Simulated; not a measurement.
# ZnSCl, r2SCAN: a self-consistent calculation at fixed positions

Program: an electronic-structure code (development build), plane waves with its own PAW datasets. The system is an isolated atom, molecule or cluster in a periodic box.

## Input

Lengths are in Å, energies in eV and positions fractional. Keys for the starting density, mixing and convergence are left out.

```yaml
crystal:
  lattice:
    - [11.052464, 0.0, 0.0]
    - [0.0, 10.55858, 0.0]
    - [0.0, 0.0, 10.375614]
  atoms:
    - { symbol: Zn, position: [0.498235927, 0.497159876, 0.49909251] }
    - { symbol: S, position: [0.369378187, 0.386656078, 0.393474441] }
    - { symbol: Cl, position: [0.630621813, 0.613343922, 0.606525559] }
kpoints:
  mp_grid: { grid: [1, 1, 1], shift: [0.0, 0.0, 0.0] }
magnetization:
  spin_polarized: false
scf:
  occupations: { method: gaussian, width: 0.0231 }
  lower_state_search: "off"
hamiltonian:
  pseudopotentials: { kind: paw }
  xc: r2scan
total_charge: 1
basis:
  ecutwfc: 500
```

## Result

- Free energy: -5306.3718 eV per cell, -1768.7906 eV per atom (its zero depends on the PAW datasets)
- Energy extrapolated to zero smearing: -5306.3588 eV per cell
- Valence electrons: 24
- k-points at the start of the run: 1
- Spin: not polarised

Electrons near each atom are the smooth valence density's integral over a sphere (radii in Å: Zn 1.40, S 1.32, Cl 1.28). The spheres may overlap, only waves up to 11 Å⁻¹ are summed, and the values aren't ionic charges.

| Atom | Electrons |
|---|---|
| Zn 1 | 11.18 |
| S 2 | 4.84 |
| Cl 3 | 6.01 |

Long-wave Fourier components of the smooth valence density, as its integral over the cell times exp(-iG·r), in electrons:

| h k l | d, Å | Re | Im |
|---|---|---|---|
| 1 0 0 | 11.053 | -19.3 | 0.77 |
| 0 1 0 | 10.559 | -20.1 | 0.59 |
| 0 0 1 | 10.376 | -20.3 | 0.69 |
| 1 1 0 | 7.635 | 11.3 | -0.90 |
| 1 -1 0 | 7.635 | 21.9 | -0.20 |
| 1 0 1 | 7.565 | 11.7 | -1.02 |
| 1 0 -1 | 7.565 | 21.8 | -0.12 |
| 0 1 1 | 7.401 | 12.9 | -0.93 |
| 0 1 -1 | 7.401 | 21.9 | 0.08 |
| 1 1 1 | 6.149 | -4.29 | 0.62 |
| 1 1 -1 | 6.149 | -17.4 | 0.63 |
| 1 -1 1 | 6.149 | -18.0 | 0.81 |
| 1 -1 -1 | 6.149 | -19.4 | -0.48 |
| 2 0 0 | 5.526 | 9.66 | -0.93 |

This state isn't known to be the ground state.
